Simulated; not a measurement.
# BiAgCs2Br6, r2SCAN: a self-consistent calculation at fixed positions

Program: an electronic-structure code (development build), plane waves with its own PAW datasets. The cell matches entry 4131244 of the Crystallography Open Database, at 1.014 times its volume per atom.

## Input

Lengths are in Å, energies in eV and positions fractional. Keys for the starting density, mixing and convergence are left out.

```yaml
crystal:
  lattice:
    - [0.0, 5.64187, 5.64187]
    - [5.64187, 0.0, 5.64187]
    - [5.64187, 5.64187, 0.0]
  atoms:
    - { symbol: Bi, position: [0.0, 0.0, 0.0] }
    - { symbol: Ag, position: [0.5, 0.5, 0.5] }
    - { symbol: Cs, position: [0.25, 0.25, 0.25] }
    - { symbol: Cs, position: [0.75, 0.75, 0.75] }
    - { symbol: Br, position: [0.25055, 0.74945, 0.25055] }
    - { symbol: Br, position: [0.25055, 0.74945, 0.74945] }
    - { symbol: Br, position: [0.74945, 0.25055, 0.74945] }
    - { symbol: Br, position: [0.74945, 0.25055, 0.25055] }
    - { symbol: Br, position: [0.25055, 0.25055, 0.74945] }
    - { symbol: Br, position: [0.74945, 0.74945, 0.25055] }
kpoints:
  mp_grid: { grid: [3, 3, 3], shift: [0.0, 0.0, 0.0] }
magnetization:
  spin_polarized: false
scf:
  occupations: { method: fermi_dirac, width: 0.129 }
  lower_state_search: "off"
hamiltonian:
  pseudopotentials: { kind: paw }
  xc: r2scan
basis:
  ecutwfc: 500
```

## Result

- Free energy: -48157.0753 eV per cell, -4815.7075 eV per atom (its zero depends on the PAW datasets)
- Energy extrapolated to zero smearing: -48157.0751 eV per cell
- Valence electrons: 94
- k-points at the start of the run: 4
- Spin: not polarised

Electrons near each atom are the smooth valence density's integral over a sphere (radii in Å: Bi 1.40, Ag 1.40, Cs 1.40, Br 1.40). The spheres may overlap, only waves up to 11 Å⁻¹ are summed, and the values aren't ionic charges.

| Atom | Electrons |
|---|---|
| Bi 1 | 12.59 |
| Ag 2 | 17.89 |
| Cs 3 | 6.67 |
| Cs 4 | 6.67 |
| Br 5 | 6.11 |
| Br 6 | 6.11 |
| Br 7 | 6.11 |
| Br 8 | 6.11 |
| Br 9 | 6.11 |
| Br 10 | 6.11 |

Long-wave Fourier components of the smooth valence density, as its integral over the cell times exp(-iG·r), in electrons:

| h k l | d, Å | Re | Im |
|---|---|---|---|
| 0 0 1 | 6.515 | -4.73 | 0.00 |
| 0 1 0 | 6.515 | -4.73 | 0.00 |
| 1 0 0 | 6.515 | -4.73 | 0.00 |
| 1 1 1 | 6.515 | -4.73 | 0.00 |
| 0 1 1 | 5.642 | 27.1 | 0.00 |
| 1 0 1 | 5.642 | 27.1 | 0.00 |
| 1 1 0 | 5.642 | 27.1 | 0.00 |
| 1 2 1 | 3.989 | 25.3 | 0.00 |
| 2 1 1 | 3.989 | 25.3 | 0.00 |
| 0 1 -1 | 3.989 | 25.3 | 0.00 |
| 1 0 -1 | 3.989 | 25.3 | 0.00 |
| 1 1 2 | 3.989 | 25.3 | 0.00 |
| 1 -1 0 | 3.989 | 25.3 | 0.00 |
| 1 2 2 | 3.402 | -4.90 | 0.00 |

This state isn't known to be the ground state.
